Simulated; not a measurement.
# Pt4Mn3SnF6, r2SCAN: a self-consistent calculation at fixed positions

Program: an electronic-structure code (development build), plane waves with its own PAW datasets. The cell is a stack of two films. It was generated, and needn't be a real material.

## Input

Lengths are in Å, energies in eV and positions fractional. Keys for the starting density, mixing and convergence are left out.

```yaml
crystal:
  lattice:
    - [5.170964, -0.148777, -0.036048]
    - [2.714324, -4.493185, 0.070023]
    - [-0.064025, -0.180574, 9.427832]
  atoms:
    - { symbol: Pt, position: [0.0227, 0.43063, 0.07569] }
    - { symbol: Pt, position: [0.01041, 0.932367, 0.074435] }
    - { symbol: Pt, position: [0.192821, 0.590539, 0.275444] }
    - { symbol: Pt, position: [0.519701, 0.433336, 0.073624] }
    - { symbol: Mn, position: [0.51812, 0.933872, 0.223806] }
    - { symbol: Mn, position: [0.842858, 0.274602, 0.323607] }
    - { symbol: Sn, position: [0.072865, 0.695682, 0.488231] }
    - { symbol: Mn, position: [0.40174, 0.032879, 0.76954] }
    - { symbol: F, position: [0.789469, 0.039571, 0.629024] }
    - { symbol: F, position: [0.406761, 0.634147, 0.625926] }
    - { symbol: F, position: [0.006511, 0.421978, 0.628505] }
    - { symbol: F, position: [0.017186, 0.021327, 0.910525] }
    - { symbol: F, position: [0.400265, 0.422783, 0.907813] }
    - { symbol: F, position: [0.796195, 0.641227, 0.905716] }
kpoints:
  mp_grid: { grid: [4, 4, 2], shift: [0.5, 0.5, 0.5] }
magnetization:
  spin_polarized: false
scf:
  occupations: { method: fermi_dirac }
  lower_state_search: "off"
hamiltonian:
  pseudopotentials: { kind: paw }
  xc: r2scan
basis:
  ecutwfc: 500
```

## Result

- Free energy: -72735.6474 eV per cell, -5195.4034 eV per atom (its zero depends on the PAW datasets)
- Energy extrapolated to zero smearing: -72735.4020 eV per cell
- Valence electrons: 173
- k-points at the start of the run: 16
- Spin: not polarised

Electrons near each atom are the smooth valence density's integral over a sphere (radii in Å: Pt 1.40, Mn 1.40, Sn 1.40, F 0.96). The spheres may overlap, only waves up to 11 Å⁻¹ are summed, and the values aren't ionic charges.

| Atom | Electrons |
|---|---|
| Pt 1 | 17.49 |
| Pt 2 | 18.54 |
| Pt 3 | 17.85 |
| Pt 4 | 18.18 |
| Mn 5 | 13.98 |
| Mn 6 | 14.02 |
| Sn 7 | 12.84 |
| Mn 8 | 13.56 |
| F 9 | 6.68 |
| F 10 | 6.71 |
| F 11 | 6.69 |
| F 12 | 7.09 |
| F 13 | 6.96 |
| F 14 | 6.78 |

Long-wave Fourier components of the smooth valence density, as its integral over the cell times exp(-iG·r), in electrons:

| h k l | d, Å | Re | Im |
|---|---|---|---|
| 0 0 1 | 9.421 | 30.3 | -27.6 |
| 0 0 2 | 4.711 | -2.80 | -21.5 |
| 1 1 0 | 4.574 | 9.98 | 15.4 |
| 0 1 0 | 4.411 | -13.7 | 3.12 |
| 1 0 0 | 4.347 | 18.1 | -10.1 |
| 1 1 1 | 4.126 | 10.8 | -16.8 |
| 1 1 -1 | 4.104 | -5.50 | 7.25 |
| 0 1 1 | 4.057 | -0.58 | 5.86 |
| 1 0 -1 | 3.997 | -4.10 | 12.0 |
| 0 1 -1 | 3.935 | -2.84 | -23.4 |
| 1 0 1 | 3.899 | -2.01 | -11.5 |
| 1 1 2 | 3.293 | 24.9 | 11.2 |
| 0 1 2 | 3.285 | -16.9 | 7.64 |
| 1 1 -2 | 3.271 | 17.5 | 13.4 |

This state isn't known to be the ground state.
